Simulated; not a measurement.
# F6KRb2Bi, PBE: a self-consistent calculation at fixed positions

Program: an electronic-structure code (development build), plane waves with its own PAW datasets. The cell is strained, with displaced atoms. It was generated, and needn't be a real material.

## Input

Lengths are in Å, energies in eV and positions fractional. Keys for the starting density, mixing and convergence are left out.

```yaml
crystal:
  lattice:
    - [0.059207, 4.57177, 4.770682]
    - [4.685315, 0.002723, 4.827166]
    - [4.726253, 4.669192, -0.038215]
  atoms:
    - { symbol: F, position: [0.769082, 0.234196, 0.246159] }
    - { symbol: F, position: [0.246142, 0.7576, 0.240198] }
    - { symbol: F, position: [0.248136, 0.751945, 0.760071] }
    - { symbol: F, position: [0.747549, 0.240402, 0.774446] }
    - { symbol: F, position: [0.225681, 0.233602, 0.792642] }
    - { symbol: F, position: [0.774319, 0.760687, 0.233398] }
    - { symbol: K, position: [0.496359, 0.519562, 0.4954] }
    - { symbol: Rb, position: [0.238338, 0.261337, 0.25046] }
    - { symbol: Rb, position: [0.749334, 0.750157, 0.756079] }
    - { symbol: Bi, position: [0.997025, 0.995667, 0.001328] }
kpoints:
  mp_grid: { grid: [4, 4, 4], shift: [0.0, 0.0, 0.0] }
magnetization:
  spin_polarized: false
scf:
  occupations: { method: fermi_dirac }
  lower_state_search: "off"
hamiltonian:
  pseudopotentials: { kind: paw }
  xc: pbe
basis:
  ecutwfc: 420
```

## Result

- Free energy: -25328.5561 eV per cell, -2532.8556 eV per atom (its zero depends on the PAW datasets)
- Energy extrapolated to zero smearing: -25328.5561 eV per cell
- Valence electrons: 84
- k-points at the start of the run: 36
- Spin: not polarised

Electrons near each atom are the smooth valence density's integral over a sphere (radii in Å: F 0.96, K 1.40, Rb 1.40, Bi 1.40). The spheres may overlap, only waves up to 11 Å⁻¹ are summed, and the values aren't ionic charges.

| Atom | Electrons |
|---|---|
| F 1 | 6.68 |
| F 2 | 6.70 |
| F 3 | 6.69 |
| F 4 | 6.70 |
| F 5 | 6.68 |
| F 6 | 6.70 |
| K 7 | 7.99 |
| Rb 8 | 7.43 |
| Rb 9 | 7.43 |
| Bi 10 | 12.70 |

Long-wave Fourier components of the smooth valence density, as its integral over the cell times exp(-iG·r), in electrons:

| h k l | d, Å | Re | Im |
|---|---|---|---|
| 0 0 1 | 5.499 | 9.17 | -0.59 |
| 1 1 1 | 5.440 | 6.08 | 0.85 |
| 0 1 0 | 5.432 | 6.57 | 1.26 |
| 1 0 0 | 5.347 | 7.78 | 0.00 |
| 1 1 0 | 4.817 | 18.7 | -0.24 |
| 0 1 1 | 4.675 | 18.2 | -1.38 |
| 1 0 1 | 4.618 | 18.2 | -1.46 |
| 0 1 -1 | 3.368 | 12.7 | -1.68 |
| 1 2 1 | 3.362 | 12.1 | -0.80 |
| 1 0 -1 | 3.348 | 12.7 | 1.01 |
| 1 1 2 | 3.321 | 11.9 | -0.68 |
| 2 1 1 | 3.300 | 12.0 | 0.15 |
| 1 -1 0 | 3.250 | 11.6 | 2.15 |
| 1 1 -1 | 2.905 | 0.36 | 0.72 |

This state isn't known to be the ground state.
